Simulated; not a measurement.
# NiPdP2Tm, a composed functional: a self-consistent calculation at fixed positions

Program: an electronic-structure code (development build), plane waves with its own PAW datasets. The cell is a crystal's, with a point defect. It was generated, and needn't be a real material.

## Input

Lengths are in Å, energies in eV and positions fractional. Keys for the starting density, mixing and convergence are left out.

```yaml
crystal:
  lattice:
    - [0.068602, 3.846295, -0.068324]
    - [3.862811, 0.068602, -0.052083]
    - [2.029125, 2.040642, -4.865779]
  atoms:
    - { symbol: Ni, position: [0.761108, 0.27675, 0.490439] }
    - { symbol: Pd, position: [0.26113, 0.785919, 0.484786] }
    - { symbol: P, position: [0.379959, 0.390295, 0.243685] }
    - { symbol: P, position: [0.622643, 0.645292, 0.733948] }
    - { symbol: Tm, position: [0.976154, 0.998039, 0.008193] }
kpoints:
  mp_grid: { grid: [5, 5, 4], shift: [0.0, 0.0, 0.0] }
magnetization:
  spin_polarized: false
scf:
  occupations: { method: fermi_dirac }
  lower_state_search: "off"
hamiltonian:
  pseudopotentials: { kind: paw }
  xc: { exchange: { slater: 0.34, b88: 0.66 }, correlation: lyp }
basis:
  ecutwfc: 420
```

## Result

- Free energy: -27040.7764 eV per cell, -5408.1553 eV per atom (its zero depends on the PAW datasets)
- Energy extrapolated to zero smearing: -27040.5921 eV per cell
- Valence electrons: 69
- k-points at the start of the run: 51
- Spin: not polarised

Electrons near each atom are the smooth valence density's integral over a sphere (radii in Å: Ni 1.38, Pd 1.40, P 1.39, Tm 1.40). The spheres may overlap, only waves up to 11 Å⁻¹ are summed, and the values aren't ionic charges.

| Atom | Electrons |
|---|---|
| Ni 1 | 18.30 |
| Pd 2 | 18.10 |
| P 3 | 5.31 |
| P 4 | 5.19 |
| Tm 5 | 21.05 |

Long-wave Fourier components of the smooth valence density, as its integral over the cell times exp(-iG·r), in electrons:

| h k l | d, Å | Re | Im |
|---|---|---|---|
| 0 0 1 | 4.802 | -11.7 | -3.42 |
| 0 1 1 | 3.614 | 13.8 | 1.07 |
| 1 0 1 | 3.611 | 13.5 | -0.07 |
| 0 1 0 | 3.550 | 14.4 | -1.14 |
| 1 0 0 | 3.526 | 13.6 | 4.24 |
| 1 1 1 | 2.772 | -5.70 | 6.04 |
| 1 -1 0 | 2.677 | -6.05 | -0.62 |
| 1 0 2 | 2.502 | 16.3 | 3.44 |
| 0 1 2 | 2.496 | 15.3 | -3.72 |
| 1 1 2 | 2.447 | 35.3 | -1.65 |
| 0 1 -1 | 2.434 | 14.9 | 3.36 |
| 1 0 -1 | 2.419 | 14.8 | 0.01 |
| 0 0 2 | 2.401 | 32.7 | 1.55 |
| 1 1 0 | 2.357 | 33.6 | -3.35 |

This state isn't known to be the ground state.
